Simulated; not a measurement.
# BiO2Ag2, PBE: a self-consistent calculation at fixed positions

Program: an electronic-structure code (development build), plane waves with its own PAW datasets. The cell is a known structure type with other elements put in, at an estimated volume. It was generated, and needn't be a real material.

## Input

Lengths are in Å, energies in eV and positions fractional. Keys for the starting density, mixing and convergence are left out.

```yaml
crystal:
  lattice:
    - [0.0, 3.262632, 0.0]
    - [4.940782, 0.0, 0.0]
    - [2.470391, 1.631316, -5.367706]
  atoms:
    - { symbol: Bi, position: [0.0, 0.0, 0.0] }
    - { symbol: O, position: [0.3627, 0.8627, 0.2746] }
    - { symbol: O, position: [0.6373, 0.1373, 0.7254] }
    - { symbol: Ag, position: [0.35758, 0.35758, 0.28484] }
    - { symbol: Ag, position: [0.64242, 0.64242, 0.71516] }
kpoints:
  mp_grid: { grid: [6, 4, 4], shift: [0.5, 0.0, 0.0] }
magnetization:
  spin_polarized: false
scf:
  occupations: { method: gaussian, width: 0.1458 }
  lower_state_search: "off"
hamiltonian:
  pseudopotentials: { kind: paw }
  xc: pbe
basis:
  ecutwfc: 420
```

## Result

- Free energy: -28707.9076 eV per cell, -5741.5815 eV per atom (its zero depends on the PAW datasets)
- Energy extrapolated to zero smearing: -28707.8900 eV per cell
- Valence electrons: 65
- k-points at the start of the run: 30
- Spin: not polarised

Electrons near each atom are the smooth valence density's integral over a sphere (radii in Å: Bi 1.40, O 0.95, Ag 1.40). The spheres may overlap, only waves up to 11 Å⁻¹ are summed, and the values aren't ionic charges.

| Atom | Electrons |
|---|---|
| Bi 1 | 12.90 |
| O 2 | 5.59 |
| O 3 | 5.59 |
| Ag 4 | 17.83 |
| Ag 5 | 17.83 |

Long-wave Fourier components of the smooth valence density, as its integral over the cell times exp(-iG·r), in electrons:

| h k l | d, Å | Re | Im |
|---|---|---|---|
| 0 0 1 | 5.368 | 2.98 | 0.00 |
| 0 1 0 | 4.488 | -1.86 | 0.00 |
| 0 1 1 | 4.488 | -1.86 | 0.00 |
| 1 0 0 | 3.122 | -14.0 | 0.00 |
| 1 0 1 | 3.122 | -14.0 | 0.00 |
| 0 1 2 | 2.898 | 22.2 | 0.00 |
| 0 1 -1 | 2.898 | 22.2 | 0.00 |
| 1 1 1 | 2.723 | 22.1 | 0.00 |
| 1 -1 0 | 2.723 | 22.1 | 0.00 |
| 0 0 2 | 2.684 | -21.8 | 0.00 |
| 0 2 1 | 2.470 | 35.5 | 0.00 |
| 1 1 0 | 2.428 | 2.68 | 0.00 |
| 1 1 2 | 2.428 | 2.68 | 0.00 |
| 1 -1 1 | 2.428 | 2.68 | 0.00 |

This state isn't known to be the ground state.
